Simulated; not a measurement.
# OP, PBE: a self-consistent calculation at fixed positions

Program: an electronic-structure code (development build), plane waves with its own PAW datasets. The system is an isolated atom, molecule or cluster in a periodic box.

## Input

Lengths are in Å, energies in eV and positions fractional. Keys for the starting density, mixing and convergence are left out.

```yaml
crystal:
  lattice:
    - [10.065051, 0.0, 0.0]
    - [0.0, 8.226173, 0.0]
    - [0.0, 0.0, 10.286544]
  atoms:
    - { symbol: O, position: [0.36369, 0.325583, 0.436081] }
    - { symbol: P, position: [0.182478, 0.27785, 0.370015] }
kpoints:
  mp_grid: { grid: [1, 1, 1], shift: [0.0, 0.0, 0.0] }
magnetization:
  spin_polarized: false
scf:
  occupations: { method: fermi_dirac }
  lower_state_search: "off"
hamiltonian:
  pseudopotentials: { kind: paw }
  xc: pbe
basis:
  ecutwfc: 420
```

## Result

- Free energy: -1317.8301 eV per cell, -658.9151 eV per atom (its zero depends on the PAW datasets)
- Energy extrapolated to zero smearing: -1317.7177 eV per cell
- Valence electrons: 11
- k-points at the start of the run: 1
- Spin: not polarised

Electrons near each atom are the smooth valence density's integral over a sphere (radii in Å: O 0.95, P 1.39). The spheres may overlap, only waves up to 11 Å⁻¹ are summed, and the values aren't ionic charges.

| Atom | Electrons |
|---|---|
| O 1 | 5.26 |
| P 2 | 3.83 |

Long-wave Fourier components of the smooth valence density, as its integral over the cell times exp(-iG·r), in electrons:

| h k l | d, Å | Re | Im |
|---|---|---|---|
| 0 0 1 | 10.287 | -8.53 | -5.49 |
| 1 0 0 | 10.065 | -2.24 | -8.49 |
| 0 1 0 | 8.226 | -3.44 | -9.30 |
| 1 0 1 | 7.194 | -1.87 | 6.87 |
| 1 0 -1 | 7.194 | 6.76 | 6.16 |
| 0 1 1 | 6.425 | -1.79 | 8.72 |
| 0 1 -1 | 6.425 | 7.52 | 5.71 |
| 1 1 0 | 6.370 | -5.73 | 4.45 |
| 1 -1 0 | 6.370 | 8.64 | 0.71 |
| 1 1 1 | 5.415 | 5.59 | -1.01 |
| 1 1 -1 | 5.415 | 2.73 | -7.38 |
| 1 -1 1 | 5.415 | -6.02 | -4.23 |
| 1 -1 -1 | 5.415 | -7.74 | 4.05 |
| 0 0 2 | 5.143 | 3.61 | 7.19 |

This state isn't known to be the ground state.
